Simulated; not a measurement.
# ZnIn2Se4, a composed functional: a self-consistent calculation at fixed positions

Program: an electronic-structure code (development build), plane waves with its own PAW datasets. The cell is a known structure type with other elements put in, then strained and with its atoms displaced. It was generated, and needn't be a real material.

## Input

Lengths are in Å, energies in eV and positions fractional. Keys for the starting density, mixing and convergence are left out.

```yaml
crystal:
  lattice:
    - [0.064056, 5.667379, -0.044681]
    - [5.738067, 0.064056, 0.102172]
    - [2.799873, 2.909968, -5.73035]
  atoms:
    - { symbol: Zn, position: [0.998949, 0.012545, 0.000447] }
    - { symbol: In, position: [0.734072, 0.252782, 0.483213] }
    - { symbol: Se, position: [0.361348, 0.379532, 0.735544] }
    - { symbol: Se, position: [0.610753, 0.11818, 0.272327] }
    - { symbol: Se, position: [0.885481, 0.88539, 0.72158] }
    - { symbol: Se, position: [0.114549, 0.610483, 0.286998] }
    - { symbol: In, position: [0.500791, 0.505232, 0.995847] }
kpoints:
  mp_grid: { grid: [4, 4, 3], shift: [0.5, 0.5, 0.0] }
magnetization:
  spin_polarized: false
scf:
  occupations: { method: fermi_dirac }
  lower_state_search: "off"
hamiltonian:
  pseudopotentials: { kind: paw }
  xc:
    exchange: { pbe: { weight: 1.0, kappa: 1.097, mu: 0.2321 } }
    correlation: lda
basis:
  ecutwfc: 420
```

## Result

- Free energy: -36771.0233 eV per cell, -5253.0033 eV per atom (its zero depends on the PAW datasets)
- Energy extrapolated to zero smearing: -36771.0233 eV per cell
- Valence electrons: 102
- k-points at the start of the run: 24
- Spin: not polarised

Electrons near each atom are the smooth valence density's integral over a sphere (radii in Å: Zn 1.40, In 1.40, Se 1.40). The spheres may overlap, only waves up to 11 Å⁻¹ are summed, and the values aren't ionic charges.

| Atom | Electrons |
|---|---|
| Zn 1 | 11.16 |
| In 2 | 11.89 |
| Se 3 | 15.21 |
| Se 4 | 15.33 |
| Se 5 | 15.14 |
| Se 6 | 15.14 |
| In 7 | 11.55 |

Long-wave Fourier components of the smooth valence density, as the integral over the cell of the density times exp(-iG·r), in electrons:

| h k l | d, Å | Re | Im |
|---|---|---|---|
| 0 0 1 | 5.756 | 1.54 | -0.63 |
| 0 1 0 | 5.207 | -0.36 | -11.7 |
| 1 0 1 | 5.116 | 1.58 | -8.33 |
| 0 1 1 | 5.061 | -1.03 | 8.47 |
| 1 0 0 | 5.051 | 0.26 | 8.61 |
| 1 1 1 | 4.077 | 9.75 | -6.16 |
| 1 -1 0 | 3.985 | 9.37 | 1.18 |
| 1 1 0 | 3.349 | 22.8 | 46.3 |
| 1 -1 1 | 3.333 | 24.7 | 48.9 |
| 1 1 2 | 3.306 | 24.9 | -43.5 |
| 0 1 -1 | 3.243 | 1.96 | 6.03 |
| 1 -1 -1 | 3.222 | 27.5 | -44.3 |
| 1 0 2 | 3.201 | 0.66 | 8.03 |
| 1 0 -1 | 3.154 | -2.04 | -8.67 |

This state isn't known to be the ground state.
